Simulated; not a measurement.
# Sn2In4Au3, r2SCAN: a self-consistent calculation at fixed positions

Program: an electronic-structure code (development build), plane waves with its own PAW datasets. The cell is a crystal's, with a point defect. It was generated, and needn't be a real material.

## Input

Lengths are in Å, energies in eV and positions fractional. Keys for the starting density, mixing and convergence are left out.

```yaml
crystal:
  lattice:
    - [3.854768, 6.6735, 0.003845]
    - [-3.854713, 6.673468, -0.004553]
    - [0.004238, -0.000206, 3.891576]
  atoms:
    - { symbol: Sn, position: [0.617799, 0.391406, 0.454083] }
    - { symbol: Sn, position: [0.404965, 0.011875, 0.502123] }
    - { symbol: In, position: [0.00654, 0.581257, 0.525568] }
    - { symbol: In, position: [0.248409, 0.740549, 0.019403] }
    - { symbol: In, position: [0.770911, 0.968384, 0.024998] }
    - { symbol: In, position: [0.995427, 0.236789, 0.984016] }
    - { symbol: Au, position: [0.336493, 0.335966, 0.980819] }
    - { symbol: Au, position: [0.666856, 0.685591, 0.038875] }
    - { symbol: Au, position: [0.025136, 0.974794, 0.481772] }
kpoints:
  mp_grid: { grid: [3, 3, 5], shift: [0.0, 0.0, 0.0] }
magnetization:
  spin_polarized: false
scf:
  occupations: { method: fermi_dirac }
  lower_state_search: "off"
hamiltonian:
  pseudopotentials: { kind: paw }
  xc: r2scan
basis:
  ecutwfc: 500
```

## Result

- Free energy: -74015.5220 eV per cell, -8223.9469 eV per atom (its zero depends on the PAW datasets)
- Energy extrapolated to zero smearing: -74015.4731 eV per cell
- Valence electrons: 137
- k-points at the start of the run: 23
- Spin: not polarised

Electrons near each atom are the smooth valence density's integral over a sphere (radii in Å: Sn 1.40, In 1.40, Au 1.40). The spheres may overlap, only waves up to 11 Å⁻¹ are summed, and the values aren't ionic charges.

| Atom | Electrons |
|---|---|
| Sn 1 | 12.11 |
| Sn 2 | 12.13 |
| In 3 | 11.39 |
| In 4 | 11.57 |
| In 5 | 11.54 |
| In 6 | 11.49 |
| Au 7 | 17.85 |
| Au 8 | 17.88 |
| Au 9 | 18.14 |

Long-wave Fourier components of the smooth valence density, as its integral over the cell times exp(-iG·r), in electrons:

| h k l | d, Å | Re | Im |
|---|---|---|---|
| 1 0 0 | 6.676 | 4.66 | -1.38 |
| 0 1 0 | 6.676 | 5.53 | 2.94 |
| 1 1 0 | 6.673 | 2.58 | 1.42 |
| 0 0 1 | 3.892 | 12.7 | -6.16 |
| 1 -1 0 | 3.855 | 21.4 | -4.49 |
| 2 1 0 | 3.853 | 24.7 | -1.31 |
| 1 2 0 | 3.853 | 16.8 | -3.73 |
| 0 1 -1 | 3.365 | -15.3 | 3.42 |
| 1 0 1 | 3.365 | -4.70 | 4.64 |
| 1 1 -1 | 3.362 | -9.10 | 7.42 |
| 1 1 1 | 3.362 | -14.0 | -2.40 |
| 1 0 -1 | 3.359 | -16.5 | -1.41 |
| 0 1 1 | 3.359 | -6.73 | 0.91 |
| 2 0 0 | 3.338 | 4.03 | -2.52 |

This state isn't known to be the ground state.
